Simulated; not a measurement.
# Se4I4Re4, PBE: a self-consistent calculation at fixed positions

Program: an electronic-structure code (development build), plane waves with its own PAW datasets. The cell is a known structure type with other elements put in, at an estimated volume. It was generated, and needn't be a real material.

## Input

Lengths are in Å, energies in eV and positions fractional. Keys for the starting density, mixing and convergence are left out.

```yaml
crystal:
  lattice:
    - [8.584651, 0.0, 0.0]
    - [0.0, 4.068458, 0.0]
    - [-0.640755, 0.0, 9.472068]
  atoms:
    - { symbol: Se, position: [0.097, 0.0389, 0.1814] }
    - { symbol: Se, position: [0.403, 0.5389, 0.3186] }
    - { symbol: Se, position: [0.903, 0.9611, 0.8186] }
    - { symbol: Se, position: [0.597, 0.4611, 0.6814] }
    - { symbol: I, position: [0.2758, 0.4894, 0.9181] }
    - { symbol: I, position: [0.2242, 0.9894, 0.5819] }
    - { symbol: I, position: [0.7242, 0.5106, 0.0819] }
    - { symbol: I, position: [0.7758, 0.0106, 0.4181] }
    - { symbol: Re, position: [0.3579, 0.1378, 0.1392] }
    - { symbol: Re, position: [0.1421, 0.6378, 0.3608] }
    - { symbol: Re, position: [0.6421, 0.8622, 0.8608] }
    - { symbol: Re, position: [0.8579, 0.3622, 0.6392] }
kpoints:
  mp_grid: { grid: [2, 5, 2], shift: [0.5, 0.5, 0.0] }
magnetization:
  spin_polarized: false
scf:
  occupations: { method: fermi_dirac }
  lower_state_search: "off"
hamiltonian:
  pseudopotentials: { kind: paw }
  xc: pbe
basis:
  ecutwfc: 420
```

## Result

- Free energy: -95391.5718 eV per cell, -7949.2977 eV per atom (its zero depends on the PAW datasets)
- Energy extrapolated to zero smearing: -95391.3264 eV per cell
- Valence electrons: 192
- k-points at the start of the run: 6
- Spin: not polarised

Electrons near each atom are the smooth valence density's integral over a sphere (radii in Å: Se 1.40, I 1.40, Re 1.40). The spheres may overlap, only waves up to 11 Å⁻¹ are summed, and the values aren't ionic charges.

| Atom | Electrons |
|---|---|
| Se 1 | 15.24 |
| Se 2 | 15.24 |
| Se 3 | 15.24 |
| Se 4 | 15.24 |
| I 5 | 15.10 |
| I 6 | 15.10 |
| I 7 | 15.10 |
| I 8 | 15.10 |
| Re 9 | 13.60 |
| Re 10 | 13.60 |
| Re 11 | 13.60 |
| Re 12 | 13.60 |

Long-wave Fourier components of the smooth valence density, as its integral over the cell times exp(-iG·r), in electrons:

| h k l | d, Å | Re | Im |
|---|---|---|---|
| 1 0 -1 | 6.578 | 23.0 | 0.00 |
| 1 0 1 | 6.150 | -41.0 | 0.00 |
| 0 0 2 | 4.736 | -15.4 | 0.00 |
| 2 0 0 | 4.282 | -40.2 | 0.00 |
| 0 1 1 | 3.738 | -5.07 | 0.00 |
| 0 1 -1 | 3.738 | -5.07 | 0.00 |
| 1 1 0 | 3.675 | 30.4 | 0.00 |
| 1 -1 0 | 3.675 | 30.4 | 0.00 |
| 1 1 -1 | 3.460 | -24.7 | 0.00 |
| 1 -1 -1 | 3.460 | 24.7 | 0.00 |
| 1 1 1 | 3.393 | -14.6 | 0.00 |
| 1 -1 1 | 3.393 | 14.6 | 0.00 |
| 2 0 -2 | 3.289 | -20.1 | 0.00 |
| 0 1 2 | 3.086 | -31.2 | 0.00 |

This state isn't known to be the ground state.
